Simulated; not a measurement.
# Si8Ca4Li4, r2SCAN: a self-consistent calculation at fixed positions

Program: an electronic-structure code (development build), plane waves with its own PAW datasets. The cell is a known structure type with other elements put in, at an estimated volume. It was generated, and needn't be a real material.

## Input

Lengths are in Å, energies in eV and positions fractional. Keys for the starting density, mixing and convergence are left out.

```yaml
crystal:
  lattice:
    - [7.681046, 0.0, 0.0]
    - [0.0, 3.779872, 0.0]
    - [0.0, 0.0, 10.474707]
  atoms:
    - { symbol: Si, position: [0.22444, 0.25, 0.06658] }
    - { symbol: Si, position: [0.27556, 0.75, 0.56658] }
    - { symbol: Si, position: [0.72444, 0.25, 0.43342] }
    - { symbol: Si, position: [0.77556, 0.75, 0.93342] }
    - { symbol: Si, position: [0.16592, 0.25, 0.67761] }
    - { symbol: Si, position: [0.33408, 0.75, 0.17761] }
    - { symbol: Si, position: [0.66592, 0.25, 0.82239] }
    - { symbol: Si, position: [0.83408, 0.75, 0.32239] }
    - { symbol: Ca, position: [0.13576, 0.25, 0.36577] }
    - { symbol: Ca, position: [0.36424, 0.75, 0.86577] }
    - { symbol: Ca, position: [0.63576, 0.25, 0.13423] }
    - { symbol: Ca, position: [0.86424, 0.75, 0.63423] }
    - { symbol: Li, position: [0.4973, 0.25, 0.613] }
    - { symbol: Li, position: [0.0027, 0.75, 0.113] }
    - { symbol: Li, position: [0.9973, 0.25, 0.887] }
    - { symbol: Li, position: [0.5027, 0.75, 0.387] }
kpoints:
  mp_grid: { grid: [3, 5, 2], shift: [0.0, 0.5, 0.0] }
magnetization:
  spin_polarized: false
scf:
  occupations: { method: fermi_dirac }
  lower_state_search: "off"
hamiltonian:
  pseudopotentials: { kind: paw }
  xc: r2scan
basis:
  ecutwfc: 500
```

## Result

- Free energy: -13226.9411 eV per cell, -826.6838 eV per atom (its zero depends on the PAW datasets)
- Energy extrapolated to zero smearing: -13226.8620 eV per cell
- Valence electrons: 84
- k-points at the start of the run: 12
- Spin: not polarised

Electrons near each atom are the smooth valence density's integral over a sphere (radii in Å: Si 1.40, Ca 1.40, Li 1.40). The spheres may overlap, only waves up to 11 Å⁻¹ are summed, and the values aren't ionic charges.

| Atom | Electrons |
|---|---|
| Si 1 | 3.43 |
| Si 2 | 3.43 |
| Si 3 | 3.43 |
| Si 4 | 3.43 |
| Si 5 | 3.43 |
| Si 6 | 3.43 |
| Si 7 | 3.43 |
| Si 8 | 3.43 |
| Ca 9 | 8.47 |
| Ca 10 | 8.47 |
| Ca 11 | 8.47 |
| Ca 12 | 8.47 |
| Li 13 | 2.96 |
| Li 14 | 2.96 |
| Li 15 | 2.96 |
| Li 16 | 2.96 |

Long-wave Fourier components of the smooth valence density, as its integral over the cell times exp(-iG·r), in electrons:

| h k l | d, Å | Re | Im |
|---|---|---|---|
| 1 0 1 | 6.194 | -7.80 | 0.00 |
| 1 0 -1 | 6.194 | -7.80 | 0.00 |
| 0 0 2 | 5.237 | -1.54 | 0.00 |
| 1 0 2 | 4.327 | 8.83 | 0.00 |
| 1 0 -2 | 4.327 | -8.83 | 0.00 |
| 2 0 0 | 3.841 | -5.76 | 0.00 |
| 2 0 1 | 3.606 | -15.0 | 0.00 |
| 2 0 -1 | 3.606 | 15.0 | 0.00 |
| 0 1 1 | 3.555 | -10.1 | 0.00 |
| 0 1 -1 | 3.555 | 10.1 | 0.00 |
| 1 1 1 | 3.227 | 8.96 | 0.00 |
| 1 1 -1 | 3.227 | 8.96 | 0.00 |
| 1 -1 1 | 3.227 | -8.96 | 0.00 |
| 1 -1 -1 | 3.227 | -8.96 | 0.00 |

This state isn't known to be the ground state.
